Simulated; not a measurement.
# Pb4Sr4W4, PBE: a self-consistent calculation at fixed positions

Program: an electronic-structure code (development build), plane waves with its own PAW datasets. The cell is a known structure type with other elements put in, then strained and with its atoms displaced. It was generated, and needn't be a real material.

## Input

Lengths are in Å, energies in eV and positions fractional. Keys for the starting density, mixing and convergence are left out.

```yaml
crystal:
  lattice:
    - [8.049104, 0.082327, 0.088468]
    - [0.050205, 4.990547, 0.018632]
    - [0.101267, 0.034972, 9.241344]
  atoms:
    - { symbol: Pb, position: [0.266954, 0.276593, 0.358299] }
    - { symbol: Pb, position: [0.233495, 0.75067, 0.910829] }
    - { symbol: Pb, position: [0.76852, 0.267018, 0.110079] }
    - { symbol: Pb, position: [0.748671, 0.778963, 0.616648] }
    - { symbol: Sr, position: [0.025617, 0.255669, 0.670216] }
    - { symbol: Sr, position: [0.493057, 0.756835, 0.177035] }
    - { symbol: Sr, position: [0.511462, 0.243428, 0.822011] }
    - { symbol: Sr, position: [0.984676, 0.725344, 0.320958] }
    - { symbol: W, position: [0.146002, 0.211209, 0.052525] }
    - { symbol: W, position: [0.357484, 0.739745, 0.574519] }
    - { symbol: W, position: [0.649658, 0.231885, 0.411017] }
    - { symbol: W, position: [0.86377, 0.76292, 0.948494] }
kpoints:
  mp_grid: { grid: [3, 4, 2], shift: [0.0, 0.0, 0.0] }
magnetization:
  spin_polarized: false
scf:
  occupations: { method: fermi_dirac }
  lower_state_search: "off"
hamiltonian:
  pseudopotentials: { kind: paw }
  xc: pbe
basis:
  ecutwfc: 420
```

## Result

- Free energy: -103329.8143 eV per cell, -8610.8179 eV per atom (its zero depends on the PAW datasets)
- Energy extrapolated to zero smearing: -103329.4958 eV per cell
- Valence electrons: 152
- k-points at the start of the run: 14
- Spin: not polarised

Electrons near each atom are the smooth valence density's integral over a sphere (radii in Å: Pb 1.40, Sr 1.40, W 1.40). The spheres may overlap, only waves up to 11 Å⁻¹ are summed, and the values aren't ionic charges.

| Atom | Electrons |
|---|---|
| Pb 1 | 12.10 |
| Pb 2 | 12.19 |
| Pb 3 | 12.17 |
| Pb 4 | 12.08 |
| Sr 5 | 8.01 |
| Sr 6 | 8.06 |
| Sr 7 | 8.02 |
| Sr 8 | 8.04 |
| W 9 | 12.04 |
| W 10 | 11.88 |
| W 11 | 11.94 |
| W 12 | 11.98 |

Long-wave Fourier components of the smooth valence density, as its integral over the cell times exp(-iG·r), in electrons:

| h k l | d, Å | Re | Im |
|---|---|---|---|
| 0 0 1 | 9.239 | 4.89 | -4.12 |
| 1 0 0 | 8.046 | 1.80 | -0.41 |
| 1 0 1 | 6.135 | 16.6 | -1.29 |
| 1 0 -1 | 6.003 | 14.4 | -3.11 |
| 0 1 0 | 4.990 | 2.37 | 0.31 |
| 0 0 2 | 4.620 | 16.5 | -0.65 |
| 0 1 1 | 4.404 | -16.9 | 2.38 |
| 0 1 -1 | 4.377 | 21.7 | -2.63 |
| 1 1 0 | 4.279 | -0.18 | 3.51 |
| 1 -1 0 | 4.203 | 0.22 | 1.35 |
| 1 0 2 | 4.045 | 18.3 | -2.09 |
| 2 0 0 | 4.023 | -22.6 | 1.45 |
| 1 0 -2 | 3.969 | -8.39 | 0.83 |
| 1 1 1 | 3.910 | 4.60 | -4.47 |

This state isn't known to be the ground state.
